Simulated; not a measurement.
# Er2As4Cu2, a composed functional: a self-consistent calculation at fixed positions

Program: an electronic-structure code (development build), plane waves with its own PAW datasets. The cell is a slab in vacuum. It was generated, and needn't be a real material.

## Input

Lengths are in Å, energies in eV and positions fractional. Keys for the starting density, mixing and convergence are left out.

```yaml
crystal:
  lattice:
    - [3.98799, 0.0, 0.0]
    - [0.003784, -3.981755, 0.0]
    - [0.0, 0.0, 23.085307]
  atoms:
    - { symbol: Er, position: [0.294919, 0.302723, 0.359886], spin: 3.0 }
    - { symbol: Er, position: [0.736748, 0.79716, 0.145827], spin: 3.0 }
    - { symbol: As, position: [0.260751, 0.775746, 0.255658], spin: 0.0 }
    - { symbol: As, position: [0.756459, 0.191206, 0.246984], spin: 0.0 }
    - { symbol: As, position: [0.739811, 0.742092, 0.393221], spin: 0.0 }
    - { symbol: As, position: [0.334216, 0.26946, 0.101893], spin: 0.0 }
    - { symbol: Cu, position: [0.209717, 0.667242, 0.037033], spin: 1.0 }
    - { symbol: Cu, position: [0.677821, 0.310302, 0.04081], spin: 1.0 }
kpoints:
  mp_grid: { grid: [5, 5, 1], shift: [0.5, 0.0, 0.0] }
magnetization:
  spin_polarized: true
scf:
  occupations: { method: fermi_dirac, width: 0.0213 }
hamiltonian:
  pseudopotentials: { kind: paw }
  xc:
    exchange: { pbe: { weight: 1.0, kappa: 0.518, mu: 0.1071 } }
    correlation: { lda: 1.0 }
basis:
  ecutwfc: 420
```

## Result

- Free energy: -56573.5946 eV per cell, -7071.6993 eV per atom (its zero depends on the PAW datasets)
- Energy extrapolated to zero smearing: -56573.5864 eV per cell
- Valence electrons: 142
- k-points at the start of the run: 13
- Spin: collinear
- Total spin moment of the cell: about 4.8 μB

Electrons near each atom are the smooth valence density's integral over a sphere (radii in Å: Er 1.40, As 1.40, Cu 1.40). The spheres may overlap, only waves up to 11 Å⁻¹ are summed, and the values aren't ionic charges. The spin moments are the program's own, from other spheres that don't overlap.

| Atom | Electrons | Spin moment, μB |
|---|---|---|
| Er 1 | 19.95 | 2.56 |
| Er 2 | 20.03 | 2.50 |
| As 3 | 13.99 | -0.03 |
| As 4 | 14.02 | 0.00 |
| As 5 | 14.02 | -0.11 |
| As 6 | 14.76 | 0.00 |
| Cu 7 | 18.50 | 0.00 |
| Cu 8 | 18.92 | 0.00 |

Long-wave Fourier components of the smooth valence density, as the integral over the cell of the density times exp(-iG·r), in electrons:

| h k l | d, Å | Re | Im |
|---|---|---|---|
| 0 0 1 | 23.085 | 36.1 | -91.1 |
| 0 0 2 | 11.543 | 1.82 | -16.4 |
| 0 0 3 | 7.695 | 27.8 | -39.7 |
| 0 0 4 | 5.771 | -11.6 | -28.9 |
| 0 0 5 | 4.617 | 13.2 | -17.8 |
| 1 0 0 | 3.988 | -16.3 | 1.23 |
| 0 1 0 | 3.982 | -10.5 | -0.02 |
| 1 0 1 | 3.930 | -2.70 | 12.5 |
| 1 0 -1 | 3.930 | -7.19 | -7.35 |
| 0 1 1 | 3.924 | -6.86 | -1.40 |
| 0 1 -1 | 3.924 | -8.71 | 0.96 |
| 0 0 6 | 3.848 | -14.9 | -34.5 |
| 1 0 2 | 3.769 | 9.13 | 0.43 |
| 1 0 -2 | 3.769 | -14.8 | -6.08 |

This state isn't known to be the ground state. An open f shell has many self-consistent states, and a run often ends in a higher one.
